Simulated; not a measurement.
# NiO2H2, HSE06: a self-consistent calculation at fixed positions

Program: an electronic-structure code (development build), plane waves with its own PAW datasets. The cell matches entry 1548811 of the Crystallography Open Database, at 1.007 times its volume per atom.

## Input

Lengths are in Å, energies in eV and positions fractional. Keys for the starting density, mixing and convergence are left out.

```yaml
crystal:
  lattice:
    - [3.133939, 0.0, 0.0]
    - [-1.566969, 2.714072, 0.0]
    - [0.0, 0.0, 4.616516]
  atoms:
    - { symbol: Ni, position: [0.0, 0.0, 0.0], spin: 2.0 }
    - { symbol: O, position: [0.3333, 0.6667, 0.2153] }
    - { symbol: O, position: [0.6667, 0.3333, 0.7847] }
    - { symbol: H, position: [0.3333, 0.6667, 0.4537] }
    - { symbol: H, position: [0.6667, 0.3333, 0.5463] }
kpoints:
  mp_grid: { grid: [4, 4, 2], shift: [0, 0, 0] }
magnetization:
  spin_polarized: true
scf:
  occupations: { method: gaussian, width: 0.0647 }
hamiltonian:
  pseudopotentials: { kind: paw }
  xc: hse06
basis:
  ecutwfc: 420
```

## Result

The hybrid ran on the mesh above. Its free energy and density were then corrected to a 7×7×4 mesh, by adding the change that a PBE run showed between the two meshes.

- Free energy: -7004.2524 eV per cell, -1400.8505 eV per atom (its zero depends on the PAW datasets)
- Valence electrons: 32
- k-points at the start of the run: 14
- Spin: collinear
- Total spin moment of the cell: about 2.0 μB

Electrons near each atom are the smooth valence density's integral over a sphere (radii in Å: Ni 1.38, O 0.95, H 0.66). The spheres may overlap, only waves up to 11 Å⁻¹ are summed, and the values aren't ionic charges. The spin moments are the program's own, from other spheres that don't overlap.

| Atom | Electrons | Spin moment, μB |
|---|---|---|
| Ni 1 | 17.66 | 1.73 |
| O 2 | 5.79 | 0.07 |
| O 3 | 5.79 | 0.07 |
| H 4 | 0.77 | 0.00 |
| H 5 | 0.77 | 0.00 |

Long-wave Fourier components of the smooth valence density, as its integral over the cell times exp(-iG·r), in electrons:

| h k l | d, Å | Re | Im |
|---|---|---|---|
| 0 0 1 | 4.617 | 16.6 | 0.00 |
| 0 1 0 | 2.714 | 8.19 | 0.00 |
| 1 0 0 | 2.714 | 8.19 | 0.00 |
| 1 -1 0 | 2.714 | 8.19 | 0.00 |
| 0 1 1 | 2.340 | 17.7 | 0.00 |
| 0 1 -1 | 2.340 | 4.95 | 0.00 |
| 1 0 1 | 2.340 | 4.95 | 0.00 |
| 1 0 -1 | 2.340 | 17.7 | 0.00 |
| 1 -1 1 | 2.340 | 17.7 | 0.00 |
| 1 -1 -1 | 2.340 | 4.95 | 0.00 |
| 0 0 2 | 2.308 | 5.58 | 0.00 |
| 0 1 2 | 1.758 | 12.9 | 0.00 |
| 0 1 -2 | 1.758 | 9.92 | 0.00 |
| 1 0 2 | 1.758 | 9.92 | 0.00 |

This state isn't known to be the ground state.
